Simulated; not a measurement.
# CaO2H2, r2SCAN: a self-consistent calculation at fixed positions

Program: an electronic-structure code (development build), plane waves with its own PAW datasets. The cell is strained, with displaced atoms. It was generated, and needn't be a real material.

## Input

Lengths are in Å, energies in eV and positions fractional. Keys for the starting density, mixing and convergence are left out.

```yaml
crystal:
  lattice:
    - [1.830096, 3.15207, -0.010721]
    - [-1.838434, 3.156884, -0.016575]
    - [0.007954, -0.021413, 4.961647]
  atoms:
    - { symbol: Ca, position: [0.985127, 0.004086, 0.99188] }
    - { symbol: O, position: [0.33845, 0.325562, 0.228974] }
    - { symbol: O, position: [0.67053, 0.66863, 0.766934] }
    - { symbol: H, position: [0.336549, 0.322178, 0.441725] }
    - { symbol: H, position: [0.670734, 0.676294, 0.564661] }
kpoints:
  mp_grid: { grid: [6, 6, 4], shift: [0.5, 0.5, 0.5] }
magnetization:
  spin_polarized: false
scf:
  occupations: { method: fermi_dirac }
  lower_state_search: "off"
hamiltonian:
  pseudopotentials: { kind: paw }
  xc: r2scan
basis:
  ecutwfc: 500
```

## Result

- Free energy: -2995.3513 eV per cell, -599.0703 eV per atom (its zero depends on the PAW datasets)
- Energy extrapolated to zero smearing: -2995.3513 eV per cell
- Valence electrons: 24
- k-points at the start of the run: 72
- Spin: not polarised

Electrons near each atom are the smooth valence density's integral over a sphere (radii in Å: Ca 1.40, O 0.95, H 0.66). The spheres may overlap, only waves up to 11 Å⁻¹ are summed, and the values aren't ionic charges.

| Atom | Electrons |
|---|---|
| Ca 1 | 8.50 |
| O 2 | 5.78 |
| O 3 | 5.83 |
| H 4 | 0.85 |
| H 5 | 0.96 |

Long-wave Fourier components of the smooth valence density, as the integral over the cell of the density times exp(-iG·r), in electrons:

| h k l | d, Å | Re | Im |
|---|---|---|---|
| 0 0 1 | 4.962 | 7.65 | 0.42 |
| 0 1 0 | 3.175 | 0.93 | -0.22 |
| 1 0 0 | 3.168 | 0.56 | 0.70 |
| 1 1 0 | 3.154 | 0.32 | 0.44 |
| 0 1 -1 | 2.683 | 12.7 | -0.33 |
| 1 1 -1 | 2.672 | -2.37 | 0.27 |
| 1 0 -1 | 2.672 | 12.6 | -0.06 |
| 1 0 1 | 2.668 | -2.55 | 0.84 |
| 0 1 1 | 2.666 | -2.66 | -0.12 |
| 1 1 1 | 2.652 | 12.3 | 0.58 |
| 0 0 2 | 2.481 | -2.49 | 0.27 |
| 0 1 -2 | 1.962 | 6.87 | -0.52 |
| 1 1 -2 | 1.958 | 5.46 | -0.18 |
| 1 0 -2 | 1.955 | 6.99 | -0.29 |

This state isn't known to be the ground state.
